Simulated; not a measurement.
# SnMnCl6, PBEsol: a self-consistent calculation at fixed positions

Program: an electronic-structure code (development build), plane waves with its own PAW datasets. The cell is a known structure type with other elements put in, then strained and with its atoms displaced. It was generated, and needn't be a real material.

## Input

Lengths are in Å, energies in eV and positions fractional. Keys for the starting density, mixing and convergence are left out.

```yaml
crystal:
  lattice:
    - [3.319489, 5.748517, 0.001288]
    - [-3.31949, 5.748518, -0.001882]
    - [0.002761, -3.832644, 5.785851]
  atoms:
    - { symbol: Sn, position: [0.953553, 0.015461, 0.984085] }
    - { symbol: Mn, position: [0.513814, 0.49107, 0.476231] }
    - { symbol: Cl, position: [0.454848, 0.84498, 0.271644] }
    - { symbol: Cl, position: [0.997327, 0.411094, 0.232183] }
    - { symbol: Cl, position: [0.782533, 0.00549, 0.241877] }
    - { symbol: Cl, position: [0.543424, 0.233556, 0.777915] }
    - { symbol: Cl, position: [0.933991, 0.569448, 0.687327] }
    - { symbol: Cl, position: [0.163666, 0.005432, 0.737141] }
kpoints:
  mp_grid: { grid: [4, 4, 3], shift: [0.0, 0.0, 0.5] }
magnetization:
  spin_polarized: false
scf:
  occupations: { method: fermi_dirac }
  lower_state_search: "off"
hamiltonian:
  pseudopotentials: { kind: paw }
  xc: pbesol
basis:
  ecutwfc: 420
```

## Result

- Free energy: -16183.4287 eV per cell, -2022.9286 eV per atom (its zero depends on the PAW datasets)
- Energy extrapolated to zero smearing: -16183.1704 eV per cell
- Valence electrons: 71
- k-points at the start of the run: 26
- Spin: not polarised

Electrons near each atom are the smooth valence density's integral over a sphere (radii in Å: Sn 1.40, Mn 1.40, Cl 1.28). The spheres may overlap, only waves up to 11 Å⁻¹ are summed, and the values aren't ionic charges.

| Atom | Electrons |
|---|---|
| Sn 1 | 12.04 |
| Mn 2 | 13.49 |
| Cl 3 | 6.03 |
| Cl 4 | 6.15 |
| Cl 5 | 6.08 |
| Cl 6 | 6.14 |
| Cl 7 | 6.07 |
| Cl 8 | 6.07 |

Long-wave Fourier components of the smooth valence density, as its integral over the cell times exp(-iG·r), in electrons:

| h k l | d, Å | Re | Im |
|---|---|---|---|
| 0 0 1 | 5.786 | -2.96 | -1.25 |
| 1 0 0 | 5.459 | 1.93 | 7.39 |
| 1 1 -1 | 5.457 | 4.04 | 1.78 |
| 0 1 0 | 5.456 | 3.55 | -3.79 |
| 0 1 -1 | 4.795 | 19.0 | -3.62 |
| 1 1 0 | 4.792 | 16.2 | -0.62 |
| 1 0 -1 | 4.791 | 16.0 | -1.53 |
| 1 0 1 | 3.465 | 21.7 | 4.98 |
| 1 1 -2 | 3.463 | 24.1 | -5.11 |
| 0 1 1 | 3.462 | 23.9 | -1.68 |
| 1 -1 0 | 3.320 | 11.0 | 0.17 |
| 1 2 -1 | 3.319 | 8.84 | -3.25 |
| 2 1 -1 | 3.319 | 7.26 | 0.15 |
| 0 1 -2 | 2.973 | -7.37 | -0.98 |

This state isn't known to be the ground state.
